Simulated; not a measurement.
# La2AlSi2, PBE: a self-consistent calculation at fixed positions

Program: an electronic-structure code (development build), plane waves with its own PAW datasets. The cell is a known structure type with other elements put in, then strained and with its atoms displaced. It was generated, and needn't be a real material.

## Input

Lengths are in Å, energies in eV and positions fractional. Keys for the starting density, mixing and convergence are left out.

```yaml
crystal:
  lattice:
    - [0.008749, -0.072042, 4.218508]
    - [4.591463, -3.013059, 2.16992]
    - [4.655905, 3.12259, -2.151261]
  atoms:
    - { symbol: La, position: [0.515165, 0.747272, 0.761042] }
    - { symbol: La, position: [0.485552, 0.229078, 0.291599] }
    - { symbol: Al, position: [0.969296, 0.994393, 0.971203] }
    - { symbol: Si, position: [0.803695, 0.729783, 0.295641] }
    - { symbol: Si, position: [0.210619, 0.295802, 0.712158] }
kpoints:
  mp_grid: { grid: [5, 4, 4], shift: [0.0, 0.0, 0.0] }
magnetization:
  spin_polarized: false
scf:
  occupations: { method: fermi_dirac }
  lower_state_search: "off"
hamiltonian:
  pseudopotentials: { kind: paw }
  xc: pbe
basis:
  ecutwfc: 420
```

## Result

- Free energy: -14311.2603 eV per cell, -2862.2521 eV per atom (its zero depends on the PAW datasets)
- Energy extrapolated to zero smearing: -14311.1968 eV per cell
- Valence electrons: 33
- k-points at the start of the run: 42
- Spin: not polarised

Electrons near each atom are the smooth valence density's integral over a sphere (radii in Å: La 1.40, Al 1.40, Si 1.40). The spheres may overlap, only waves up to 11 Å⁻¹ are summed, and the values aren't ionic charges.

| Atom | Electrons |
|---|---|
| La 1 | 8.34 |
| La 2 | 8.31 |
| Al 3 | 2.11 |
| Si 4 | 3.33 |
| Si 5 | 3.30 |

Long-wave Fourier components of the smooth valence density, as its integral over the cell times exp(-iG·r), in electrons:

| h k l | d, Å | Re | Im |
|---|---|---|---|
| 0 0 1 | 5.125 | -1.02 | 0.62 |
| 0 1 0 | 5.013 | 1.54 | 0.25 |
| 0 1 1 | 4.623 | -7.49 | 1.12 |
| 1 1 0 | 3.843 | -4.41 | 0.67 |
| 1 0 -1 | 3.830 | -0.59 | 0.43 |
| 1 1 -1 | 3.518 | -8.14 | -2.36 |
| 1 0 0 | 3.407 | -8.02 | 0.17 |
| 0 1 -1 | 3.030 | 6.22 | 1.94 |
| 1 0 -2 | 2.813 | 7.17 | 2.10 |
| 1 2 0 | 2.786 | 7.18 | 1.09 |
| 0 1 2 | 2.774 | 0.62 | -0.04 |
| 1 1 1 | 2.766 | 7.62 | -0.56 |
| 0 2 1 | 2.721 | -0.01 | 0.11 |
| 1 -1 -1 | 2.720 | 7.08 | 0.55 |

This state isn't known to be the ground state.
